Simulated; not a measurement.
# Rh6Ta2, r2SCAN: a self-consistent calculation at fixed positions

Program: an electronic-structure code (development build), plane waves with its own PAW datasets. The cell is strained, with displaced atoms. It was generated, and needn't be a real material.

## Input

Lengths are in Å, energies in eV and positions fractional. Keys for the starting density, mixing and convergence are left out.

```yaml
crystal:
  lattice:
    - [3.815651, 0.037608, -3.862637]
    - [0.067125, 3.862569, 0.029517]
    - [3.763908, 0.096641, 3.810894]
  atoms:
    - { symbol: Rh, position: [0.263846, 0.504373, 0.709662] }
    - { symbol: Rh, position: [0.728391, 0.540686, 0.210149] }
    - { symbol: Rh, position: [0.040894, 0.964718, 0.49378] }
    - { symbol: Rh, position: [0.514508, 0.956922, 0.986262] }
    - { symbol: Rh, position: [0.306624, 0.5482, 0.283748] }
    - { symbol: Rh, position: [0.790386, 0.565196, 0.809374] }
    - { symbol: Ta, position: [0.002371, 0.092, 0.005979] }
    - { symbol: Ta, position: [0.512046, 0.076274, 0.526025] }
kpoints:
  mp_grid: { grid: [4, 5, 4], shift: [0.5, 0.5, 0.5] }
magnetization:
  spin_polarized: false
scf:
  occupations: { method: fermi_dirac, width: 0.0354 }
  lower_state_search: "off"
hamiltonian:
  pseudopotentials: { kind: paw }
  xc: r2scan
basis:
  ecutwfc: 500
```

## Result

- Free energy: -58378.5412 eV per cell, -7297.3176 eV per atom (its zero depends on the PAW datasets)
- Energy extrapolated to zero smearing: -58378.5281 eV per cell
- Valence electrons: 128
- k-points at the start of the run: 40
- Spin: not polarised

Electrons near each atom are the smooth valence density's integral over a sphere (radii in Å: Rh 1.40, Ta 1.40). The spheres may overlap, only waves up to 11 Å⁻¹ are summed, and the values aren't ionic charges.

| Atom | Electrons |
|---|---|
| Rh 1 | 16.99 |
| Rh 2 | 17.17 |
| Rh 3 | 16.71 |
| Rh 4 | 17.01 |
| Rh 5 | 17.02 |
| Rh 6 | 17.16 |
| Ta 7 | 11.51 |
| Ta 8 | 11.61 |

Long-wave Fourier components of the smooth valence density, as its integral over the cell times exp(-iG·r), in electrons:

| h k l | d, Å | Re | Im |
|---|---|---|---|
| 1 0 0 | 5.429 | -5.05 | -1.41 |
| 0 0 1 | 5.353 | 2.26 | 1.30 |
| 0 1 0 | 3.860 | -9.71 | 10.1 |
| 1 0 -1 | 3.836 | -7.43 | 12.3 |
| 1 0 1 | 3.788 | -5.36 | 21.4 |
| 0 1 1 | 3.186 | -0.02 | 3.31 |
| 1 1 0 | 3.167 | -0.12 | -2.59 |
| 1 -1 0 | 3.125 | 6.15 | 0.70 |
| 0 1 -1 | 3.079 | -3.50 | -0.37 |
| 1 1 1 | 2.753 | -18.6 | -28.8 |
| 1 -1 -1 | 2.743 | -6.92 | 7.47 |
| 2 0 0 | 2.714 | -5.38 | 2.78 |
| 1 1 -1 | 2.700 | -9.24 | -5.34 |
| 0 0 2 | 2.677 | -2.68 | 1.48 |

This state isn't known to be the ground state.
